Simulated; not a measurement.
# Co3Gd3Pt3, a composed functional: a self-consistent calculation at fixed positions

Program: an electronic-structure code (development build), plane waves with its own PAW datasets. The cell is a known structure type with other elements put in, then strained and with its atoms displaced. It was generated, and needn't be a real material.

## Input

Lengths are in Å, energies in eV and positions fractional. Keys for the starting density, mixing and convergence are left out.

```yaml
crystal:
  lattice:
    - [7.389839, -0.040255, 0.069176]
    - [-3.729781, 6.348706, -0.110807]
    - [0.03834, -0.048777, 4.020455]
  atoms:
    - { symbol: Co, position: [0.750842, 0.99301, 0.430912] }
    - { symbol: Co, position: [0.227671, 0.206632, 0.547672] }
    - { symbol: Co, position: [0.011917, 0.766065, 0.452261] }
    - { symbol: Gd, position: [0.444111, 0.028088, 0.956669] }
    - { symbol: Gd, position: [0.566893, 0.596897, 0.051031] }
    - { symbol: Gd, position: [0.979807, 0.389824, 0.962643] }
    - { symbol: Pt, position: [0.9876, 0.001824, 0.027588] }
    - { symbol: Pt, position: [0.298134, 0.675199, 0.394707] }
    - { symbol: Pt, position: [0.695598, 0.329647, 0.515566] }
kpoints:
  mp_grid: { grid: [3, 3, 5], shift: [0.0, 0.5, 0.5] }
magnetization:
  spin_polarized: false
scf:
  occupations: { method: fermi_dirac }
  lower_state_search: "off"
hamiltonian:
  pseudopotentials: { kind: paw }
  xc:
    exchange: { pbe: { weight: 1.0, kappa: 0.863, mu: 0.1322 } }
    correlation: lyp
basis:
  ecutwfc: 420
```

## Result

- Free energy: -80023.5757 eV per cell, -8891.5084 eV per atom (its zero depends on the PAW datasets)
- Energy extrapolated to zero smearing: -80022.1639 eV per cell
- Valence electrons: 159
- k-points at the start of the run: 23
- Spin: not polarised

Electrons near each atom are the smooth valence density's integral over a sphere (radii in Å: Co 1.39, Gd 1.40, Pt 1.40). The spheres may overlap, only waves up to 11 Å⁻¹ are summed, and the values aren't ionic charges.

| Atom | Electrons |
|---|---|
| Co 1 | 16.53 |
| Co 2 | 16.29 |
| Co 3 | 16.34 |
| Gd 4 | 15.90 |
| Gd 5 | 15.85 |
| Gd 6 | 15.97 |
| Pt 7 | 17.02 |
| Pt 8 | 17.02 |
| Pt 9 | 17.04 |

Long-wave Fourier components of the smooth valence density, as its integral over the cell times exp(-iG·r), in electrons:

| h k l | d, Å | Re | Im |
|---|---|---|---|
| 1 -1 0 | 6.410 | -0.70 | 2.01 |
| 1 0 0 | 6.351 | 10.5 | 2.99 |
| 0 1 0 | 6.327 | 13.3 | -2.53 |
| 0 0 1 | 4.019 | -13.7 | -12.9 |
| 2 -1 0 | 3.694 | 6.12 | -5.99 |
| 1 -2 0 | 3.680 | 16.1 | -1.22 |
| 1 1 0 | 3.646 | 12.9 | 1.26 |
| 1 -1 1 | 3.450 | 14.3 | 5.74 |
| 0 1 -1 | 3.430 | -21.7 | -1.61 |
| 1 0 1 | 3.402 | -1.76 | 1.66 |
| 1 0 -1 | 3.390 | -8.55 | 2.82 |
| 1 -1 -1 | 3.362 | -4.65 | 10.7 |
| 0 1 1 | 3.356 | 18.3 | -2.11 |
| 2 -2 0 | 3.205 | 17.4 | 2.89 |

This state isn't known to be the ground state.
